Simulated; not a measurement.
# Cs2FeS6Li, a composed functional: a self-consistent calculation at fixed positions

Program: an electronic-structure code (development build), plane waves with its own PAW datasets. The cell is a known structure type with other elements put in, at an estimated volume. It was generated, and needn't be a real material.

## Input

Lengths are in Å, energies in eV and positions fractional. Keys for the starting density, mixing and convergence are left out.

```yaml
crystal:
  lattice:
    - [0.0, 4.87941686, 4.87941686]
    - [4.87941686, 0.0, 4.87941686]
    - [4.87941686, 4.87941686, 0.0]
  atoms:
    - { symbol: Cs, position: [0.75, 0.75, 0.75] }
    - { symbol: Cs, position: [0.25, 0.25, 0.25] }
    - { symbol: Fe, position: [0.0, 0.0, 0.0], spin: 4.0 }
    - { symbol: S, position: [0.7696, 0.7696, 0.2304] }
    - { symbol: S, position: [0.2304, 0.2304, 0.7696] }
    - { symbol: S, position: [0.2304, 0.7696, 0.7696] }
    - { symbol: S, position: [0.7696, 0.2304, 0.2304] }
    - { symbol: S, position: [0.7696, 0.2304, 0.7696] }
    - { symbol: S, position: [0.2304, 0.7696, 0.2304] }
    - { symbol: Li, position: [0.5, 0.5, 0.5] }
kpoints:
  mp_grid: { grid: [3, 3, 3], shift: [0.0, 0.0, 0.0] }
magnetization:
  spin_polarized: true
scf:
  occupations: { method: fermi_dirac }
hamiltonian:
  pseudopotentials: { kind: paw }
  xc:
    exchange: { pbe: { weight: 1.0, kappa: 0.668, mu: 0.1819 } }
    correlation: { pbe: 1.0 }
basis:
  ecutwfc: 420
```

## Result

- Free energy: -21296.8168 eV per cell, -2129.6817 eV per atom (its zero depends on the PAW datasets)
- Energy extrapolated to zero smearing: -21296.6665 eV per cell
- Valence electrons: 73
- k-points at the start of the run: 4
- Spin: collinear
- Total spin moment of the cell: about 6.0 μB

Electrons near each atom are the smooth valence density's integral over a sphere (radii in Å: Cs 1.40, Fe 1.40, S 1.32, Li 1.40). The spheres may overlap, only waves up to 11 Å⁻¹ are summed, and the values aren't ionic charges. The spin moments are the program's own, from other spheres that don't overlap.

| Atom | Electrons | Spin moment, μB |
|---|---|---|
| Cs 1 | 6.72 | 0.05 |
| Cs 2 | 6.72 | 0.05 |
| Fe 3 | 16.25 | 2.08 |
| S 4 | 5.14 | 0.36 |
| S 5 | 5.14 | 0.36 |
| S 6 | 5.14 | 0.36 |
| S 7 | 5.14 | 0.36 |
| S 8 | 5.14 | 0.36 |
| S 9 | 5.14 | 0.36 |
| Li 10 | 2.60 | 0.00 |

Long-wave Fourier components of the smooth valence density, as its integral over the cell times exp(-iG·r), in electrons:

| h k l | d, Å | Re | Im |
|---|---|---|---|
| 0 0 1 | 5.634 | 15.3 | 0.00 |
| 0 1 0 | 5.634 | 15.3 | 0.00 |
| 1 0 0 | 5.634 | 15.3 | 0.00 |
| 1 1 1 | 5.634 | 15.3 | 0.00 |
| 0 1 1 | 4.879 | 13.6 | 0.00 |
| 1 0 1 | 4.879 | 13.6 | 0.00 |
| 1 1 0 | 4.879 | 13.6 | 0.00 |
| 1 1 2 | 3.450 | 15.7 | 0.00 |
| 1 2 1 | 3.450 | 15.7 | 0.00 |
| 1 -1 0 | 3.450 | 15.7 | 0.00 |
| 2 1 1 | 3.450 | 15.7 | 0.00 |
| 0 1 -1 | 3.450 | 15.7 | 0.00 |
| 1 0 -1 | 3.450 | 15.7 | 0.00 |
| 0 2 1 | 2.942 | 8.83 | 0.00 |

This state isn't known to be the ground state.
